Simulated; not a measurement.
# Ni2MnSb, a composed functional: a self-consistent calculation at fixed positions

Program: an electronic-structure code (development build), plane waves with its own PAW datasets. The cell matches entry 1538222 of the Crystallography Open Database, at 0.989 times its volume per atom.

## Input

Lengths are in Å, energies in eV and positions fractional. Keys for the starting density, mixing and convergence are left out.

```yaml
crystal:
  lattice:
    - [0.0, 2.989048, 2.989048]
    - [2.989048, 0.0, 2.989048]
    - [2.989048, 2.989048, 0.0]
  atoms:
    - { symbol: Ni, position: [0.25, 0.25, 0.25] }
    - { symbol: Ni, position: [0.75, 0.75, 0.75] }
    - { symbol: Mn, position: [0.0, 0.0, 0.0] }
    - { symbol: Sb, position: [0.5, 0.5, 0.5] }
kpoints:
  mp_grid: { grid: [5, 5, 5], shift: [0.0, 0.0, 0.0] }
magnetization:
  spin_polarized: false
scf:
  occupations: { method: fermi_dirac }
  lower_state_search: "off"
hamiltonian:
  pseudopotentials: { kind: paw }
  xc: { exchange: r2scan, correlation: pbe }
basis:
  ecutwfc: 500
```

## Result

- Free energy: -22089.9936 eV per cell, -5522.4984 eV per atom (its zero depends on the PAW datasets)
- Energy extrapolated to zero smearing: -22089.8784 eV per cell
- Valence electrons: 66
- k-points at the start of the run: 10
- Spin: not polarised

Electrons near each atom are the smooth valence density's integral over a sphere (radii in Å: Ni 1.38, Mn 1.40, Sb 1.40). The spheres may overlap, only waves up to 11 Å⁻¹ are summed, and the values aren't ionic charges.

| Atom | Electrons |
|---|---|
| Ni 1 | 17.96 |
| Ni 2 | 17.96 |
| Mn 3 | 14.62 |
| Sb 4 | 13.43 |

Long-wave Fourier components of the smooth valence density, as its integral over the cell times exp(-iG·r), in electrons:

| h k l | d, Å | Re | Im |
|---|---|---|---|
| 0 0 1 | 3.451 | 1.45 | 0.00 |
| 0 1 0 | 3.451 | 1.45 | 0.00 |
| 1 0 0 | 3.451 | 1.45 | 0.00 |
| 1 1 1 | 3.451 | 1.45 | 0.00 |
| 0 1 1 | 2.989 | -8.07 | 0.00 |
| 1 0 1 | 2.989 | -8.07 | 0.00 |
| 1 1 0 | 2.989 | -8.07 | 0.00 |
| 0 1 -1 | 2.114 | 36.1 | 0.00 |
| 1 0 -1 | 2.114 | 36.1 | 0.00 |
| 1 1 2 | 2.114 | 36.1 | 0.00 |
| 1 2 1 | 2.114 | 36.1 | 0.00 |
| 1 -1 0 | 2.114 | 36.1 | 0.00 |
| 2 1 1 | 2.114 | 36.1 | 0.00 |
| 1 1 -1 | 1.802 | 1.55 | 0.00 |

This state isn't known to be the ground state.
